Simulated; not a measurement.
# Bi2Na6, BLYP: a self-consistent calculation at fixed positions

Program: an electronic-structure code (development build), plane waves with its own PAW datasets. The cell is strained, with displaced atoms. It was generated, and needn't be a real material.

## Input

Lengths are in Å, energies in eV and positions fractional. Keys for the starting density, mixing and convergence are left out.

```yaml
crystal:
  lattice:
    - [5.451781, -0.028946, 0.029561]
    - [-2.750959, 4.732996, -0.006906]
    - [0.052388, 0.016113, 9.741198]
  atoms:
    - { symbol: Bi, position: [0.240967, 0.619605, 0.243361] }
    - { symbol: Bi, position: [0.689467, 0.336131, 0.760743] }
    - { symbol: Na, position: [0.012344, 0.029749, 0.263644] }
    - { symbol: Na, position: [0.002762, 0.001651, 0.76683] }
    - { symbol: Na, position: [0.349655, 0.743377, 0.629057] }
    - { symbol: Na, position: [0.677493, 0.327037, 0.052569] }
    - { symbol: Na, position: [0.24819, 0.602745, 0.913162] }
    - { symbol: Na, position: [0.672972, 0.36437, 0.421223] }
kpoints:
  mp_grid: { grid: [4, 4, 2], shift: [0.0, 0.0, 0.5] }
magnetization:
  spin_polarized: false
scf:
  occupations: { method: fermi_dirac }
  lower_state_search: "off"
hamiltonian:
  pseudopotentials: { kind: paw }
  xc: blyp
basis:
  ecutwfc: 420
```

## Result

- Free energy: -33789.8340 eV per cell, -4223.7292 eV per atom (its zero depends on the PAW datasets)
- Energy extrapolated to zero smearing: -33789.8232 eV per cell
- Valence electrons: 84
- k-points at the start of the run: 16
- Spin: not polarised

Electrons near each atom are the smooth valence density's integral over a sphere (radii in Å: Bi 1.40, Na 1.40). The spheres may overlap, only waves up to 11 Å⁻¹ are summed, and the values aren't ionic charges.

| Atom | Electrons |
|---|---|
| Bi 1 | 12.96 |
| Bi 2 | 13.03 |
| Na 3 | 8.33 |
| Na 4 | 8.30 |
| Na 5 | 8.26 |
| Na 6 | 8.30 |
| Na 7 | 8.30 |
| Na 8 | 8.23 |

Long-wave Fourier components of the smooth valence density, as its integral over the cell times exp(-iG·r), in electrons:

| h k l | d, Å | Re | Im |
|---|---|---|---|
| 0 0 1 | 9.741 | 3.72 | 3.70 |
| 0 0 2 | 4.870 | -25.0 | 4.40 |
| 1 -1 0 | 4.742 | -18.1 | -2.98 |
| 0 1 0 | 4.718 | -14.3 | -3.84 |
| 1 0 0 | 4.699 | 0.34 | -1.72 |
| 1 -1 1 | 4.277 | 3.00 | -0.66 |
| 0 1 1 | 4.252 | -1.60 | -0.21 |
| 1 -1 -1 | 4.251 | -7.50 | 4.56 |
| 1 0 1 | 4.250 | -4.75 | -6.46 |
| 0 1 -1 | 4.241 | -7.12 | -5.37 |
| 1 0 -1 | 4.214 | 10.5 | 3.59 |
| 1 -1 2 | 3.411 | -5.36 | -0.89 |
| 1 0 2 | 3.400 | -17.4 | 12.1 |
| 0 1 2 | 3.395 | -4.52 | -7.24 |

This state isn't known to be the ground state.
